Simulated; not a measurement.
# F6CuSn, a composed functional: a self-consistent calculation at fixed positions

Program: an electronic-structure code (development build), plane waves with its own PAW datasets. The cell is a slab in vacuum. It was generated, and needn't be a real material.

## Input

Lengths are in Å, energies in eV and positions fractional. Keys for the starting density, mixing and convergence are left out.

```yaml
crystal:
  lattice:
    - [5.453981, 0.0, 0.0]
    - [2.391495, -4.488146, 0.0]
    - [0.0, 0.0, 20.49883432]
  atoms:
    - { symbol: F, position: [0.164933, 0.86229, 0.46237677] }
    - { symbol: F, position: [0.9948, 0.863118, 0.58534228] }
    - { symbol: F, position: [0.026914, 0.34432, 0.53444717] }
    - { symbol: F, position: [0.627282, 0.833814, 0.49085451] }
    - { symbol: F, position: [0.522307, 0.476093, 0.58003671] }
    - { symbol: F, position: [0.73726, 0.39334, 0.41465773] }
    - { symbol: Cu, position: [0.382347, 0.3896, 0.4722422], spin: 1.0 }
    - { symbol: Sn, position: [0.768117, 0.643594, 0.57557839] }
kpoints:
  mp_grid: { grid: [4, 4, 1], shift: [0.5, 0.0, 0.0] }
magnetization:
  spin_polarized: true
scf:
  occupations: { method: fermi_dirac }
hamiltonian:
  pseudopotentials: { kind: paw }
  xc:
    exchange: { pbe: { weight: 1.0, kappa: 0.695, mu: 0.1481 } }
    correlation: { pbe: { weight: 1.0, beta: 0.0671 } }
efield:
  axis: 3
  dipole_correction: true
basis:
  ecutwfc: 420
```

## Result

- Free energy: -17353.5730 eV per cell, -2169.1966 eV per atom (its zero depends on the PAW datasets)
- Energy extrapolated to zero smearing: -17353.4878 eV per cell
- Valence electrons: 75
- k-points at the start of the run: 8
- Spin: collinear
- Total spin moment of the cell: about 1.1 μB

Electrons near each atom are the smooth valence density's integral over a sphere (radii in Å: F 0.96, Cu 1.40, Sn 1.40). The spheres may overlap, only waves up to 11 Å⁻¹ are summed, and the values aren't ionic charges. The spin moments are the program's own, from other spheres that don't overlap.

| Atom | Electrons | Spin moment, μB |
|---|---|---|
| F 1 | 6.49 | 0.34 |
| F 2 | 6.61 | -0.04 |
| F 3 | 6.82 | 0.00 |
| F 4 | 6.66 | 0.01 |
| F 5 | 6.69 | -0.02 |
| F 6 | 6.44 | 0.46 |
| Cu 7 | 17.69 | 0.50 |
| Sn 8 | 13.19 | -0.01 |

Long-wave Fourier components of the smooth valence density, as its integral over the cell times exp(-iG·r), in electrons:

| h k l | d, Å | Re | Im |
|---|---|---|---|
| 0 0 1 | 20.499 | -69.4 | 5.70 |
| 0 0 2 | 10.249 | 54.4 | -8.97 |
| 0 0 3 | 6.833 | -34.1 | 8.32 |
| 0 0 4 | 5.125 | 13.9 | -3.68 |
| 1 0 0 | 4.813 | -6.31 | 4.88 |
| 1 0 1 | 4.686 | 1.79 | 1.04 |
| 1 0 -1 | 4.686 | 11.2 | -6.94 |
| 1 1 0 | 4.505 | 4.09 | 4.05 |
| 0 1 0 | 4.488 | -22.2 | 2.76 |
| 1 1 1 | 4.400 | -2.08 | -7.93 |
| 1 1 -1 | 4.400 | -3.88 | -1.01 |
| 0 1 1 | 4.384 | 13.5 | -2.91 |
| 0 1 -1 | 4.384 | 27.2 | -0.94 |
| 1 0 2 | 4.357 | 1.80 | -9.52 |

This state isn't known to be the ground state.
